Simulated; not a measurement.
# Sm6Ni2Co2, a composed functional: a self-consistent calculation at fixed positions

Program: an electronic-structure code (development build), plane waves with its own PAW datasets. The cell is a known structure type with other elements put in, at an estimated volume. It was generated, and needn't be a real material.

## Input

Lengths are in Å, energies in eV and positions fractional. Keys for the starting density, mixing and convergence are left out.

```yaml
crystal:
  lattice:
    - [0.0, 3.779571, 0.0]
    - [6.646822, -1.889786, 0.0]
    - [3.090398, 0.0, -8.935139]
  atoms:
    - { symbol: Sm, position: [0.36691, 0.73382, 0.99913] }
    - { symbol: Sm, position: [0.63309, 0.26618, 0.00087] }
    - { symbol: Sm, position: [0.36179, 0.72358, 0.37397] }
    - { symbol: Sm, position: [0.63821, 0.27642, 0.62603] }
    - { symbol: Sm, position: [0.10373, 0.20746, 0.3227] }
    - { symbol: Sm, position: [0.89627, 0.79254, 0.6773] }
    - { symbol: Ni, position: [0.0354, 0.0708, 0.8575] }
    - { symbol: Ni, position: [0.9646, 0.9292, 0.1425] }
    - { symbol: Co, position: [0.2378, 0.4756, 0.7629] }
    - { symbol: Co, position: [0.7622, 0.5244, 0.2371] }
kpoints:
  mp_grid: { grid: [5, 3, 2], shift: [0.5, 0.5, 0.0] }
magnetization:
  spin_polarized: false
scf:
  occupations: { method: fermi_dirac }
  lower_state_search: standard
hamiltonian:
  pseudopotentials: { kind: paw }
  xc: { exchange: r2scan, correlation: pbesol }
basis:
  ecutwfc: 500
```

## Result

- Free energy: -71555.8254 eV per cell, -7155.5825 eV per atom (its zero depends on the PAW datasets)
- Energy extrapolated to zero smearing: -71555.3731 eV per cell
- Valence electrons: 166
- k-points at the start of the run: 16
- Spin: not polarised

Electrons near each atom are the smooth valence density's integral over a sphere (radii in Å: Sm 1.40, Ni 1.38, Co 1.39). The spheres may overlap, only waves up to 11 Å⁻¹ are summed, and the values aren't ionic charges.

| Atom | Electrons |
|---|---|
| Sm 1 | 13.79 |
| Sm 2 | 13.79 |
| Sm 3 | 13.78 |
| Sm 4 | 13.78 |
| Sm 5 | 13.85 |
| Sm 6 | 13.85 |
| Ni 7 | 17.74 |
| Ni 8 | 17.74 |
| Co 9 | 16.71 |
| Co 10 | 16.71 |

Long-wave Fourier components of the smooth valence density, as its integral over the cell times exp(-iG·r), in electrons:

| h k l | d, Å | Re | Im |
|---|---|---|---|
| 0 0 1 | 8.935 | 20.2 | 0.00 |
| 0 1 0 | 6.282 | -1.03 | 0.00 |
| 0 1 1 | 6.176 | 25.2 | 0.00 |
| 0 1 -1 | 4.494 | 2.00 | 0.00 |
| 0 0 2 | 4.468 | -27.4 | 0.00 |
| 0 1 2 | 4.379 | 25.1 | 0.00 |
| 1 -1 0 | 3.619 | 20.3 | 0.00 |
| 1 0 0 | 3.619 | 20.3 | 0.00 |
| 1 0 1 | 3.470 | 17.5 | 0.00 |
| 1 -1 -1 | 3.470 | 17.5 | 0.00 |
| 0 2 1 | 3.322 | 10.8 | 0.00 |
| 1 -1 1 | 3.250 | -3.95 | 0.00 |
| 1 0 -1 | 3.250 | -3.98 | 0.00 |
| 0 1 -2 | 3.182 | 7.01 | 0.00 |

This state isn't known to be the ground state.
